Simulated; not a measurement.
# Fe2F4H2, r2SCAN +U: a self-consistent calculation at fixed positions

Program: an electronic-structure code (development build), plane waves with its own PAW datasets. The cell is a known structure type with other elements put in, at an estimated volume. It was generated, and needn't be a real material.

## Input

Lengths are in Å, energies in eV and positions fractional. Keys for the starting density, mixing and convergence are left out.

```yaml
crystal:
  lattice:
    - [5.21253303, 0.0, 0.0]
    - [0.0, 4.67934859, 0.0]
    - [0.0, 0.0, 3.16109454]
  atoms:
    - { symbol: Fe, position: [0.0, 0.29, 0.0], spin: 4.0 }
    - { symbol: Fe, position: [0.5, 0.71, 0.5], spin: 4.0 }
    - { symbol: F, position: [0.35, 0.475, 0.0] }
    - { symbol: F, position: [0.85, 0.525, 0.5] }
    - { symbol: F, position: [0.648, 0.007, 0.0] }
    - { symbol: F, position: [0.148, 0.993, 0.5] }
    - { symbol: H, position: [0.529, 0.22, 0.0] }
    - { symbol: H, position: [0.029, 0.78, 0.5] }
kpoints:
  mp_grid: { grid: [4, 4, 6], shift: [0.0, 0.0, 0.5] }
magnetization:
  spin_polarized: true
scf:
  occupations: { method: fermi_dirac }
hamiltonian:
  pseudopotentials: { kind: paw }
  xc: r2scan
  hubbard:
    projectors: all-electron-ortho-atomic
    sites: [{ species: Fe, l: d, u_eff: 2.04 }]
basis:
  ecutwfc: 500
```

## Result

- Free energy: -12238.1115 eV per cell, -1529.7639 eV per atom (its zero depends on the PAW datasets)
- Energy extrapolated to zero smearing: -12238.0711 eV per cell
- Valence electrons: 62
- k-points at the start of the run: 27
- Spin: collinear
- Total spin moment of the cell: about 6.5 μB

Electrons near each atom are the smooth valence density's integral over a sphere (radii in Å: Fe 1.40, F 0.96, H 0.66). The spheres may overlap, only waves up to 11 Å⁻¹ are summed, and the values aren't ionic charges. The spin moments are the program's own, from other spheres that don't overlap.

| Atom | Electrons | Spin moment, μB |
|---|---|---|
| Fe 1 | 15.46 | 2.83 |
| Fe 2 | 15.46 | 2.83 |
| F 3 | 6.78 | 0.04 |
| F 4 | 6.78 | 0.04 |
| F 5 | 6.76 | 0.03 |
| F 6 | 6.76 | 0.03 |
| H 7 | 0.62 | 0.00 |
| H 8 | 0.62 | 0.00 |

Long-wave Fourier components of the smooth valence density, as its integral over the cell times exp(-iG·r), in electrons:

| h k l | d, Å | Re | Im |
|---|---|---|---|
| 0 1 0 | 4.679 | -6.48 | 0.00 |
| 1 1 0 | 3.482 | -0.86 | -21.4 |
| 1 -1 0 | 3.482 | 0.86 | 21.4 |
| 1 0 1 | 2.703 | 8.80 | 0.04 |
| 1 0 -1 | 2.703 | 8.80 | 0.04 |
| 0 1 1 | 2.619 | 0.00 | -23.5 |
| 0 1 -1 | 2.619 | 0.00 | -23.5 |
| 2 0 0 | 2.606 | 16.0 | -0.31 |
| 1 1 1 | 2.341 | -5.17 | 14.8 |
| 1 1 -1 | 2.341 | -5.17 | 14.8 |
| 1 -1 1 | 2.341 | -5.17 | 14.8 |
| 1 -1 -1 | 2.341 | -5.17 | 14.8 |
| 0 2 0 | 2.340 | 0.27 | 0.00 |
| 2 1 0 | 2.277 | -4.46 | -17.2 |

This state isn't known to be the ground state.
